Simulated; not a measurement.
# ErS2Ca, a composed functional: a self-consistent calculation at fixed positions

Program: an electronic-structure code (development build), plane waves with its own PAW datasets. The cell is a known structure type with other elements put in, at an estimated volume. It was generated, and needn't be a real material.

## Input

Lengths are in Å, energies in eV and positions fractional. Keys for the starting density, mixing and convergence are left out.

```yaml
crystal:
  lattice:
    - [4.052029, 0.0, 0.0]
    - [-2.026015, 3.509166, 0.0]
    - [-2.026015, 1.169722, 6.799674]
  atoms:
    - { symbol: Er, position: [0.0, 0.0, 0.0] }
    - { symbol: S, position: [0.25741, 0.74259, 0.77223] }
    - { symbol: S, position: [0.74259, 0.25741, 0.22777] }
    - { symbol: Ca, position: [0.5, 0.5, 0.5] }
kpoints:
  mp_grid: { grid: [5, 5, 3], shift: [0.0, 0.0, 0.0] }
magnetization:
  spin_polarized: false
scf:
  occupations: { method: fermi_dirac, width: 0.0295 }
  lower_state_search: "off"
hamiltonian:
  pseudopotentials: { kind: paw }
  xc: { exchange: { pbe: 0.67, rpw86: 0.33 }, correlation: pbesol }
basis:
  ecutwfc: 420
```

## Result

- Free energy: -15775.3862 eV per cell, -3943.8466 eV per atom (its zero depends on the PAW datasets)
- Energy extrapolated to zero smearing: -15775.3367 eV per cell
- Valence electrons: 44
- k-points at the start of the run: 24
- Spin: not polarised

Electrons near each atom are the smooth valence density's integral over a sphere (radii in Å: Er 1.40, S 1.32, Ca 1.40). The spheres may overlap, only waves up to 11 Å⁻¹ are summed, and the values aren't ionic charges.

| Atom | Electrons |
|---|---|
| Er 1 | 20.03 |
| S 2 | 5.40 |
| S 3 | 5.40 |
| Ca 4 | 8.38 |

Long-wave Fourier components of the smooth valence density, as its integral over the cell times exp(-iG·r), in electrons:

| h k l | d, Å | Re | Im |
|---|---|---|---|
| 0 0 1 | 6.800 | 12.8 | 0.00 |
| 1 -1 -1 | 3.458 | 9.30 | 0.00 |
| 0 1 0 | 3.458 | 9.30 | 0.00 |
| 1 0 0 | 3.458 | 9.30 | 0.00 |
| 0 0 2 | 3.400 | 15.5 | 0.00 |
| 0 1 1 | 3.318 | 15.3 | 0.00 |
| 1 0 -1 | 3.318 | 15.3 | 0.00 |
| 1 -1 0 | 3.318 | 15.3 | 0.00 |
| 0 1 -1 | 2.891 | 24.7 | 0.00 |
| 1 -1 -2 | 2.891 | 24.7 | 0.00 |
| 1 0 1 | 2.891 | 24.7 | 0.00 |
| 0 1 2 | 2.660 | 7.45 | 0.00 |
| 1 0 -2 | 2.660 | 7.45 | 0.00 |
| 1 -1 1 | 2.660 | 7.45 | 0.00 |

This state isn't known to be the ground state.
